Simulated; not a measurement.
# Dy10Si6, a composed functional: a self-consistent calculation at fixed positions

Program: an electronic-structure code (development build), plane waves with its own PAW datasets. The cell is a known structure type with other elements put in, at an estimated volume. It was generated, and needn't be a real material.

## Input

Lengths are in Å, energies in eV and positions fractional. Keys for the starting density, mixing and convergence are left out.

```yaml
crystal:
  lattice:
    - [8.366393, 0.0, 0.0]
    - [-4.183197, 7.24551, 0.0]
    - [0.0, 0.0, 6.314749]
  atoms:
    - { symbol: Dy, position: [0.3333, 0.6667, 0.0] }
    - { symbol: Dy, position: [0.6666, 0.3333, 0.5] }
    - { symbol: Dy, position: [0.6667, 0.3333, 0.0] }
    - { symbol: Dy, position: [0.3334, 0.6667, 0.5] }
    - { symbol: Dy, position: [0.24, 0.0, 0.25] }
    - { symbol: Dy, position: [0.24, 0.24, 0.75] }
    - { symbol: Dy, position: [0.0, 0.24, 0.25] }
    - { symbol: Dy, position: [0.76, 0.0, 0.75] }
    - { symbol: Dy, position: [0.76, 0.76, 0.25] }
    - { symbol: Dy, position: [0.0, 0.76, 0.75] }
    - { symbol: Si, position: [0.58, 0.0, 0.25] }
    - { symbol: Si, position: [0.58, 0.58, 0.75] }
    - { symbol: Si, position: [0.0, 0.58, 0.25] }
    - { symbol: Si, position: [0.42, 0.0, 0.75] }
    - { symbol: Si, position: [0.42, 0.42, 0.25] }
    - { symbol: Si, position: [0.0, 0.42, 0.75] }
kpoints:
  mp_grid: { grid: [3, 3, 3], shift: [0.0, 0.0, 0.5] }
magnetization:
  spin_polarized: false
scf:
  occupations: { method: gaussian, width: 0.2541 }
  lower_state_search: "off"
hamiltonian:
  pseudopotentials: { kind: paw }
  xc: { exchange: { rpbe: 0.75, rpw86: 0.25 }, correlation: pbesol }
basis:
  ecutwfc: 420
```

## Result

- Free energy: -110263.1794 eV per cell, -6891.4487 eV per atom (its zero depends on the PAW datasets)
- Energy extrapolated to zero smearing: -110259.4884 eV per cell
- Valence electrons: 224
- k-points at the start of the run: 10
- Spin: not polarised

Electrons near each atom are the smooth valence density's integral over a sphere (radii in Å: Dy 1.40, Si 1.40). The spheres may overlap, only waves up to 11 Å⁻¹ are summed, and the values aren't ionic charges.

| Atom | Electrons |
|---|---|
| Dy 1 | 18.03 |
| Dy 2 | 18.03 |
| Dy 3 | 18.03 |
| Dy 4 | 18.03 |
| Dy 5 | 17.92 |
| Dy 6 | 17.92 |
| Dy 7 | 17.92 |
| Dy 8 | 17.92 |
| Dy 9 | 17.92 |
| Dy 10 | 17.92 |
| Si 11 | 3.33 |
| Si 12 | 3.33 |
| Si 13 | 3.33 |
| Si 14 | 3.33 |
| Si 15 | 3.33 |
| Si 16 | 3.33 |

Long-wave Fourier components of the smooth valence density, as its integral over the cell times exp(-iG·r), in electrons:

| h k l | d, Å | Re | Im |
|---|---|---|---|
| 0 1 0 | 7.245 | -0.49 | 0.00 |
| 1 0 0 | 7.245 | -0.51 | 0.00 |
| 1 -1 0 | 7.245 | -0.51 | 0.00 |
| 1 1 0 | 4.183 | 29.6 | 0.00 |
| 1 -2 0 | 4.183 | 29.6 | 0.00 |
| 2 -1 0 | 4.183 | 29.6 | 0.00 |
| 0 2 0 | 3.623 | -49.4 | 0.00 |
| 2 0 0 | 3.623 | -49.3 | 0.00 |
| 2 -2 0 | 3.623 | -49.3 | 0.00 |
| 1 1 1 | 3.487 | -46.3 | 0.00 |
| 1 1 -1 | 3.487 | 46.3 | 0.00 |
| 1 -2 1 | 3.487 | -46.3 | 0.00 |
| 1 -2 -1 | 3.487 | 46.3 | 0.00 |
| 2 -1 1 | 3.487 | 46.3 | 0.00 |

This state isn't known to be the ground state.
